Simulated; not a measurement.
# O2SrCr, a composed functional: a self-consistent calculation at fixed positions

Program: an electronic-structure code (development build), plane waves with its own PAW datasets. The cell is a known structure type with other elements put in, at an estimated volume. It was generated, and needn't be a real material.

## Input

Lengths are in Å, energies in eV and positions fractional. Keys for the starting density, mixing and convergence are left out.

```yaml
crystal:
  lattice:
    - [3.354631, 0.0, 0.0]
    - [-1.677316, 2.905196, 0.0]
    - [0.0, -1.936794, 5.56257]
  atoms:
    - { symbol: O, position: [0.2416, 0.4832, 0.7248], spin: 0.0 }
    - { symbol: O, position: [0.7584, 0.5168, 0.2752], spin: 0.0 }
    - { symbol: Sr, position: [0.0, 0.0, 0.0], spin: 0.0 }
    - { symbol: Cr, position: [0.5, 0.0, 0.5], spin: 3.0 }
kpoints:
  mp_grid: { grid: [4, 4, 2], shift: [0, 0, 0] }
magnetization:
  spin_polarized: true
scf:
  occupations: { method: cold, width: 0.0219 }
hamiltonian:
  pseudopotentials: { kind: paw }
  xc: { exchange: pbesol, correlation: pbesol, exx: { coeff: 0.218 } }
basis:
  ecutwfc: 420
```

## Result

The hybrid ran on the mesh above. Its free energy and density were then corrected to a 6×7×3 mesh, by adding the change that a PBEsol run showed between the two meshes.

- Free energy: -7990.4745 eV per cell, -1997.6186 eV per atom (its zero depends on the PAW datasets)
- Valence electrons: 36
- k-points at the start of the run: 14
- Spin: collinear
- Total spin moment of the cell: about 4.1 μB

Electrons near each atom are the smooth valence density's integral over a sphere (radii in Å: O 0.95, Sr 1.40, Cr 1.40). The spheres may overlap, only waves up to 11 Å⁻¹ are summed, and the values aren't ionic charges. The spin moments are the program's own, from other spheres that don't overlap.

| Atom | Electrons | Spin moment, μB |
|---|---|---|
| O 1 | 5.67 | 0.03 |
| O 2 | 5.67 | 0.03 |
| Sr 3 | 8.26 | 0.01 |
| Cr 4 | 12.92 | 3.38 |

Long-wave Fourier components of the smooth valence density, as its integral over the cell times exp(-iG·r), in electrons:

| h k l | d, Å | Re | Im |
|---|---|---|---|
| 0 0 1 | 5.563 | -6.31 | 0.00 |
| 0 1 -1 | 2.862 | -4.24 | 0.00 |
| 1 0 0 | 2.862 | -4.18 | 0.00 |
| 1 -1 0 | 2.862 | -4.18 | 0.00 |
| 0 0 2 | 2.781 | 4.89 | 0.00 |
| 0 1 0 | 2.744 | 4.50 | 0.00 |
| 1 0 -1 | 2.744 | 4.51 | 0.00 |
| 1 -1 1 | 2.744 | 4.51 | 0.00 |
| 0 1 -2 | 2.384 | 18.8 | 0.00 |
| 1 -1 -1 | 2.384 | 18.6 | 0.00 |
| 1 0 1 | 2.384 | 18.6 | 0.00 |
| 0 1 1 | 2.191 | -2.76 | 0.00 |
| 1 0 -2 | 2.191 | -2.86 | 0.00 |
| 1 -1 2 | 2.191 | -2.86 | 0.00 |

This state isn't known to be the ground state.
